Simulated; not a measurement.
# Y4Ge3Mn2, PBEsol: a self-consistent calculation at fixed positions

Program: an electronic-structure code (development build), plane waves with its own PAW datasets. The system is an isolated atom, molecule or cluster in a periodic box.

## Input

Lengths are in Å, energies in eV and positions fractional. Keys for the starting density, mixing and convergence are left out.

```yaml
crystal:
  lattice:
    - [16.179252, 0.0, 0.0]
    - [0.0, 17.349245, 0.0]
    - [0.0, 0.0, 15.464367]
  atoms:
    - { symbol: "Y", position: [0.495032726, 0.500953435, 0.543052662] }
    - { symbol: Ge, position: [0.372758053, 0.52874493, 0.401832045] }
    - { symbol: Ge, position: [0.563607786, 0.655141121, 0.500467618] }
    - { symbol: Ge, position: [0.655725859, 0.456081163, 0.61693215] }
    - { symbol: "Y", position: [0.462004519, 0.390646326, 0.338805246] }
    - { symbol: Mn, position: [0.676164954, 0.54358658, 0.47975184], spin: 4.5 }
    - { symbol: Mn, position: [0.323835046, 0.404945065, 0.486766434], spin: 4.5 }
    - { symbol: "Y", position: [0.400376663, 0.698003633, 0.426909853] }
    - { symbol: "Y", position: [0.586241945, 0.301996367, 0.661194754] }
kpoints:
  mp_grid: { grid: [1, 1, 1], shift: [0.0, 0.0, 0.0] }
magnetization:
  spin_polarized: true
scf:
  occupations: { method: gaussian, width: 0.1648 }
hamiltonian:
  pseudopotentials: { kind: paw }
  xc: pbesol
basis:
  ecutwfc: 420
```

## Result

- Free energy: -35660.8810 eV per cell, -3962.3201 eV per atom (its zero depends on the PAW datasets)
- Energy extrapolated to zero smearing: -35660.8366 eV per cell
- Valence electrons: 116
- k-points at the start of the run: 1
- Spin: collinear
- Total spin moment of the cell: about -0.1 μB

Electrons near each atom are the smooth valence density's integral over a sphere (radii in Å: Y 1.40, Ge 1.40, Mn 1.40). The spheres may overlap, only waves up to 11 Å⁻¹ are summed, and the values aren't ionic charges. The spin moments are the program's own, from other spheres that don't overlap.

| Atom | Electrons | Spin moment, μB |
|---|---|---|
| Y 1 | 8.77 | -0.01 |
| Ge 2 | 12.80 | 0.03 |
| Ge 3 | 12.69 | -0.12 |
| Ge 4 | 12.71 | -0.12 |
| Y 5 | 8.73 | 0.10 |
| Mn 6 | 13.82 | 4.06 |
| Mn 7 | 13.79 | -4.12 |
| Y 8 | 8.72 | 0.14 |
| Y 9 | 8.67 | -0.11 |

Long-wave Fourier components of the smooth valence density, as its integral over the cell times exp(-iG·r), in electrons:

| h k l | d, Å | Re | Im |
|---|---|---|---|
| 0 1 0 | 17.349 | -87.1 | -0.69 |
| 1 0 0 | 16.179 | -81.8 | 3.53 |
| 0 0 1 | 15.464 | -95.5 | -3.53 |
| 1 1 0 | 11.832 | 57.6 | -5.23 |
| 1 -1 0 | 11.832 | 60.4 | -1.99 |
| 0 1 1 | 11.544 | 83.7 | -2.07 |
| 0 1 -1 | 11.544 | 62.4 | -10.7 |
| 1 0 1 | 11.179 | 44.2 | 1.94 |
| 1 0 -1 | 11.179 | 87.9 | -5.24 |
| 1 1 1 | 9.397 | -35.3 | 11.2 |
| 1 1 -1 | 9.397 | -52.6 | 9.56 |
| 1 -1 1 | 9.397 | -30.1 | -14.0 |
| 1 -1 -1 | 9.397 | -76.4 | 4.35 |
| 0 2 0 | 8.675 | 32.8 | 5.06 |

This state isn't known to be the ground state.
